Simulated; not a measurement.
# La4Br8, PBE: a self-consistent calculation at fixed positions

Program: an electronic-structure code (development build), plane waves with its own PAW datasets. The cell is a known structure type with other elements put in, at an estimated volume. It was generated, and needn't be a real material.

## Input

Lengths are in Å, energies in eV and positions fractional. Keys for the starting density, mixing and convergence are left out.

```yaml
crystal:
  lattice:
    - [8.175862, 0.0, 0.0]
    - [0.0, 4.900123, 0.0]
    - [0.0, 0.0, 9.806766]
  atoms:
    - { symbol: La, position: [0.2491, 0.25, 0.1179] }
    - { symbol: La, position: [0.2509, 0.75, 0.6179] }
    - { symbol: La, position: [0.7491, 0.25, 0.3821] }
    - { symbol: La, position: [0.7509, 0.75, 0.8821] }
    - { symbol: Br, position: [0.1431, 0.25, 0.4299] }
    - { symbol: Br, position: [0.3569, 0.75, 0.9299] }
    - { symbol: Br, position: [0.6431, 0.25, 0.0701] }
    - { symbol: Br, position: [0.8569, 0.75, 0.5701] }
    - { symbol: Br, position: [0.0287, 0.25, 0.8293] }
    - { symbol: Br, position: [0.4713, 0.75, 0.3293] }
    - { symbol: Br, position: [0.5287, 0.25, 0.6707] }
    - { symbol: Br, position: [0.9713, 0.75, 0.1707] }
kpoints:
  mp_grid: { grid: [3, 4, 2], shift: [0.5, 0.5, 0.5] }
magnetization:
  spin_polarized: false
scf:
  occupations: { method: fermi_dirac }
  lower_state_search: "off"
hamiltonian:
  pseudopotentials: { kind: paw }
  xc: pbe
basis:
  ecutwfc: 420
```

## Result

- Free energy: -47285.2285 eV per cell, -3940.4357 eV per atom (its zero depends on the PAW datasets)
- Energy extrapolated to zero smearing: -47284.8858 eV per cell
- Valence electrons: 100
- k-points at the start of the run: 4
- Spin: not polarised

Electrons near each atom are the smooth valence density's integral over a sphere (radii in Å: La 1.40, Br 1.40). The spheres may overlap, only waves up to 11 Å⁻¹ are summed, and the values aren't ionic charges.

| Atom | Electrons |
|---|---|
| La 1 | 8.14 |
| La 2 | 8.14 |
| La 3 | 8.14 |
| La 4 | 8.14 |
| Br 5 | 6.12 |
| Br 6 | 6.12 |
| Br 7 | 6.12 |
| Br 8 | 6.12 |
| Br 9 | 6.05 |
| Br 10 | 6.05 |
| Br 11 | 6.05 |
| Br 12 | 6.05 |

Long-wave Fourier components of the smooth valence density, as the integral over the cell of the density times exp(-iG·r), in electrons:

| h k l | d, Å | Re | Im |
|---|---|---|---|
| 1 0 1 | 6.280 | -1.94 | 0.00 |
| 1 0 -1 | 6.280 | -1.94 | 0.00 |
| 0 0 2 | 4.903 | 4.36 | 0.00 |
| 0 1 1 | 4.383 | -8.95 | 0.00 |
| 0 1 -1 | 4.383 | 8.95 | 0.00 |
| 1 0 2 | 4.205 | -11.0 | 0.00 |
| 1 0 -2 | 4.205 | 11.0 | 0.00 |
| 2 0 0 | 4.088 | -11.4 | 0.00 |
| 1 1 1 | 3.863 | -6.38 | 0.00 |
| 1 1 -1 | 3.863 | -6.38 | 0.00 |
| 1 -1 1 | 3.863 | 6.38 | 0.00 |
| 1 -1 -1 | 3.863 | 6.38 | 0.00 |
| 2 0 1 | 3.773 | -1.91 | 0.00 |
| 2 0 -1 | 3.773 | 1.91 | 0.00 |

This state isn't known to be the ground state.
